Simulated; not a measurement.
# Ge2Zr2Co2, PBE: a self-consistent calculation at fixed positions

Program: an electronic-structure code (development build), plane waves with its own PAW datasets. The cell is a known structure type with other elements put in, at an estimated volume. It was generated, and needn't be a real material.

## Input

Lengths are in Å, energies in eV and positions fractional. Keys for the starting density, mixing and convergence are left out.

```yaml
crystal:
  lattice:
    - [3.316385, 0.0, 0.0]
    - [0.0, 3.316385, 0.0]
    - [0.0, 0.0, 8.532596]
  atoms:
    - { symbol: Ge, position: [0.0, 0.0, 0.0] }
    - { symbol: Ge, position: [0.5, 0.5, 0.0] }
    - { symbol: Zr, position: [0.0, 0.5, 0.225] }
    - { symbol: Zr, position: [0.5, 0.0, 0.775] }
    - { symbol: Co, position: [0.0, 0.5, 0.636] }
    - { symbol: Co, position: [0.5, 0.0, 0.364] }
kpoints:
  mp_grid: { grid: [5, 5, 2], shift: [0.0, 0.0, 0.0] }
magnetization:
  spin_polarized: false
scf:
  occupations: { method: fermi_dirac }
  lower_state_search: "off"
hamiltonian:
  pseudopotentials: { kind: paw }
  xc: pbe
basis:
  ecutwfc: 420
```

## Result

- Free energy: -27205.2421 eV per cell, -4534.2070 eV per atom (its zero depends on the PAW datasets)
- Energy extrapolated to zero smearing: -27205.1163 eV per cell
- Valence electrons: 86
- k-points at the start of the run: 12
- Spin: not polarised

Electrons near each atom are the smooth valence density's integral over a sphere (radii in Å: Ge 1.40, Zr 1.40, Co 1.39). The spheres may overlap, only waves up to 11 Å⁻¹ are summed, and the values aren't ionic charges.

| Atom | Electrons |
|---|---|
| Ge 1 | 14.06 |
| Ge 2 | 14.06 |
| Zr 3 | 10.68 |
| Zr 4 | 10.68 |
| Co 5 | 16.47 |
| Co 6 | 16.47 |

Long-wave Fourier components of the smooth valence density, as the integral over the cell of the density times exp(-iG·r), in electrons:

| h k l | d, Å | Re | Im |
|---|---|---|---|
| 0 0 1 | 8.533 | 8.49 | 0.00 |
| 0 0 2 | 4.266 | 3.03 | 0.00 |
| 0 1 1 | 3.091 | 0.00 | -7.15 |
| 0 1 -1 | 3.091 | 0.00 | 7.15 |
| 1 0 1 | 3.091 | 0.00 | 7.15 |
| 1 0 -1 | 3.091 | 0.00 | -7.15 |
| 0 0 3 | 2.844 | 34.1 | 0.00 |
| 0 1 2 | 2.618 | 0.00 | 26.3 |
| 0 1 -2 | 2.618 | 0.00 | -26.3 |
| 1 0 2 | 2.618 | 0.00 | -26.3 |
| 1 0 -2 | 2.618 | 0.00 | 26.3 |
| 1 1 0 | 2.345 | -13.5 | 0.00 |
| 1 -1 0 | 2.345 | -13.5 | 0.00 |
| 1 1 1 | 2.261 | 28.6 | 0.00 |

This state isn't known to be the ground state. Spin polarisation was switched off, and a magnetic state may lie much lower.
